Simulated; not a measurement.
# Sr2NbClO2, r2SCAN0: a self-consistent calculation at fixed positions

Program: an electronic-structure code (development build), plane waves with its own PAW datasets. The cell is a known structure type with other elements put in, at an estimated volume. It was generated, and needn't be a real material.

## Input

Lengths are in Å, energies in eV and positions fractional. Keys for the starting density, mixing and convergence are left out.

```yaml
crystal:
  lattice:
    - [2.020789, 3.500106, 0.0]
    - [-2.020789, 3.500106, 0.0]
    - [-2.020789, 1.166699, 9.54633]
  atoms:
    - { symbol: Sr, position: [0.7467, 0.5066, 0.2401] }
    - { symbol: Sr, position: [0.2533, 0.4934, 0.7599] }
    - { symbol: Nb, position: [0.5, 0.0, 0.5] }
    - { symbol: Cl, position: [0.0, 0.0, 0.0] }
    - { symbol: O, position: [0.436, 0.128, 0.308] }
    - { symbol: O, position: [0.564, 0.872, 0.692] }
kpoints:
  mp_grid: { grid: [4, 4, 1], shift: [0, 0, 0] }
magnetization:
  spin_polarized: false
scf:
  occupations: { method: fermi_dirac, width: 0.0342 }
hamiltonian:
  pseudopotentials: { kind: paw }
  xc: r2scan0
basis:
  ecutwfc: 500
```

## Result

The hybrid ran on the mesh above. Its free energy and density were then corrected to a 5×5×2 mesh, by adding the change that an r2SCAN run showed between the two meshes.

- Free energy: -13900.3213 eV per cell, -2316.7202 eV per atom (its zero depends on the PAW datasets)
- Valence electrons: 52
- k-points at the start of the run: 7
- Spin: not polarised

Electrons near each atom are the smooth valence density's integral over a sphere (radii in Å: Sr 1.40, Nb 1.40, Cl 1.28, O 0.95). The spheres may overlap, only waves up to 11 Å⁻¹ are summed, and the values aren't ionic charges.

| Atom | Electrons |
|---|---|
| Sr 1 | 8.08 |
| Sr 2 | 8.08 |
| Nb 3 | 11.82 |
| Cl 4 | 6.24 |
| O 5 | 5.87 |
| O 6 | 5.87 |

Long-wave Fourier components of the smooth valence density, as its integral over the cell times exp(-iG·r), in electrons:

| h k l | d, Å | Re | Im |
|---|---|---|---|
| 0 0 1 | 9.546 | -8.67 | 0.00 |
| 0 0 2 | 4.773 | -6.58 | 0.00 |
| 1 0 0 | 3.474 | -12.7 | 0.00 |
| 0 1 1 | 3.474 | -12.7 | 0.00 |
| 1 1 0 | 3.474 | -12.7 | 0.00 |
| 1 0 -1 | 3.400 | 7.73 | 0.00 |
| 1 1 1 | 3.400 | 7.73 | 0.00 |
| 0 1 0 | 3.400 | 7.72 | 0.00 |
| 0 0 3 | 3.182 | 3.03 | 0.00 |
| 1 0 1 | 3.144 | 20.1 | 0.00 |
| 0 1 2 | 3.144 | 20.1 | 0.00 |
| 1 1 -1 | 3.144 | 20.1 | 0.00 |
| 1 0 2 | 2.660 | 6.39 | 0.00 |
| 1 1 -2 | 2.660 | 6.39 | 0.00 |

This state isn't known to be the ground state.
